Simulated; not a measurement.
# ClF5SnCu, a composed functional: a self-consistent calculation at fixed positions

Program: an electronic-structure code (development build), plane waves with its own PAW datasets. The cell is a crystal's, with a point defect. It was generated, and needn't be a real material.

## Input

Lengths are in Å, energies in eV and positions fractional. Keys for the starting density, mixing and convergence are left out.

```yaml
crystal:
  lattice:
    - [2.999267, 1.721858, 4.528695]
    - [-2.276499, 4.86524, 0.141833]
    - [-2.68995, 1.644411, 4.69759]
  atoms:
    - { symbol: Cl, position: [0.768896, 0.206544, 0.126086] }
    - { symbol: F, position: [0.268378, 0.787477, 0.829928] }
    - { symbol: F, position: [0.750396, 0.583122, 0.546031] }
    - { symbol: F, position: [0.304823, 0.403899, 0.499252] }
    - { symbol: Sn, position: [0.553544, 0.501419, 0.970321] }
    - { symbol: Cu, position: [0.030106, 0.99957, 0.971227] }
    - { symbol: F, position: [0.264034, 0.088492, 0.124177] }
    - { symbol: F, position: [0.736836, 0.865514, 0.903171] }
kpoints:
  mp_grid: { grid: [4, 4, 4], shift: [0.0, 0.0, 0.0] }
magnetization:
  spin_polarized: false
scf:
  occupations: { method: methfessel_paxton, width: 0.0303 }
  lower_state_search: "off"
hamiltonian:
  pseudopotentials: { kind: paw }
  xc: { exchange: { slater: 0.23, b88: 0.77 }, correlation: lyp }
basis:
  ecutwfc: 420
```

## Result

- Free energy: -17691.8455 eV per cell, -2211.4807 eV per atom (its zero depends on the PAW datasets)
- Energy extrapolated to zero smearing: -17691.8456 eV per cell
- Valence electrons: 75
- k-points at the start of the run: 36
- Spin: not polarised

Electrons near each atom are the smooth valence density's integral over a sphere (radii in Å: Cl 1.28, F 0.96, Sn 1.40, Cu 1.40). The spheres may overlap, only waves up to 11 Å⁻¹ are summed, and the values aren't ionic charges.

| Atom | Electrons |
|---|---|
| Cl 1 | 6.74 |
| F 2 | 6.66 |
| F 3 | 6.71 |
| F 4 | 6.58 |
| Sn 5 | 12.57 |
| Cu 6 | 19.09 |
| F 7 | 6.60 |
| F 8 | 6.67 |

Long-wave Fourier components of the smooth valence density, as its integral over the cell times exp(-iG·r), in electrons:

| h k l | d, Å | Re | Im |
|---|---|---|---|
| 1 0 0 | 4.816 | 2.97 | -0.40 |
| 1 0 1 | 4.590 | 6.85 | 1.70 |
| 0 1 0 | 4.574 | 7.84 | 2.23 |
| 0 1 1 | 4.455 | 10.7 | 0.12 |
| 0 0 1 | 4.189 | 29.2 | 7.62 |
| 1 1 1 | 4.040 | 27.7 | -2.85 |
| 1 -1 0 | 3.767 | 28.7 | -7.76 |
| 1 1 0 | 2.997 | 18.4 | -7.30 |
| 2 0 1 | 2.838 | 17.6 | -11.8 |
| 1 1 2 | 2.826 | 6.01 | 7.56 |
| 1 -1 -1 | 2.820 | 15.7 | -5.83 |
| 1 -1 1 | 2.782 | 12.0 | -1.00 |
| 0 2 1 | 2.679 | 5.59 | 0.78 |
| 1 0 -1 | 2.559 | 8.88 | -0.60 |

This state isn't known to be the ground state.
